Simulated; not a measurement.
# Tl4Sn4, a composed functional: a self-consistent calculation at fixed positions

Program: an electronic-structure code (development build), plane waves with its own PAW datasets. The cell is strained, with displaced atoms. It was generated, and needn't be a real material.

## Input

Lengths are in Å, energies in eV and positions fractional. Keys for the starting density, mixing and convergence are left out.

```yaml
crystal:
  lattice:
    - [5.021958, 0.034305, -0.030273]
    - [0.008397, 5.290811, 4.340618]
    - [-0.060213, -5.313224, 4.366806]
  atoms:
    - { symbol: Tl, position: [0.494668, 0.702377, 0.231758] }
    - { symbol: Tl, position: [0.522947, 0.252685, 0.774514] }
    - { symbol: Sn, position: [0.9355, 0.522794, 0.995033] }
    - { symbol: Sn, position: [0.971455, 0.994042, 0.455009] }
    - { symbol: Sn, position: [0.525453, 0.279692, 0.271016] }
    - { symbol: Sn, position: [0.488507, 0.779827, 0.73182] }
    - { symbol: Tl, position: [0.96398, 0.015894, 0.021565] }
    - { symbol: Tl, position: [0.999997, 0.491179, 0.500604] }
kpoints:
  mp_grid: { grid: [4, 3, 3], shift: [0.0, 0.0, 0.5] }
magnetization:
  spin_polarized: false
scf:
  occupations: { method: cold, width: 0.0779 }
  lower_state_search: "off"
hamiltonian:
  pseudopotentials: { kind: paw }
  xc: { exchange: { b88: 0.73, rpw86: 0.27 }, correlation: lyp }
basis:
  ecutwfc: 420
```

## Result

- Free energy: -70122.9425 eV per cell, -8765.3678 eV per atom (its zero depends on the PAW datasets)
- Energy extrapolated to zero smearing: -70122.9422 eV per cell
- Valence electrons: 108
- k-points at the start of the run: 19
- Spin: not polarised

Electrons near each atom are the smooth valence density's integral over a sphere (radii in Å: Tl 1.40, Sn 1.40). The spheres may overlap, only waves up to 11 Å⁻¹ are summed, and the values aren't ionic charges.

| Atom | Electrons |
|---|---|
| Tl 1 | 11.35 |
| Tl 2 | 11.31 |
| Sn 3 | 12.20 |
| Sn 4 | 12.14 |
| Sn 5 | 12.20 |
| Sn 6 | 12.12 |
| Tl 7 | 11.31 |
| Tl 8 | 11.31 |

Long-wave Fourier components of the smooth valence density, as its integral over the cell times exp(-iG·r), in electrons:

| h k l | d, Å | Re | Im |
|---|---|---|---|
| 0 0 1 | 6.745 | 0.37 | -4.54 |
| 0 1 0 | 6.713 | -3.40 | -0.03 |
| 0 1 -1 | 5.302 | 0.23 | -1.59 |
| 1 0 0 | 5.021 | -1.06 | 10.7 |
| 0 1 1 | 4.353 | -4.46 | 2.40 |
| 1 0 -1 | 4.062 | -1.89 | 7.86 |
| 1 -1 0 | 4.022 | -0.18 | -1.05 |
| 1 1 0 | 4.019 | 6.63 | 0.05 |
| 1 0 1 | 3.994 | 0.89 | 0.67 |
| 1 1 -1 | 3.670 | -4.34 | 7.02 |
| 1 -1 1 | 3.622 | -2.09 | -13.9 |
| 0 0 2 | 3.373 | -0.59 | 4.10 |
| 0 2 0 | 3.356 | 1.99 | -0.14 |
| 1 -1 -1 | 3.309 | 0.78 | 5.13 |

This state isn't known to be the ground state.
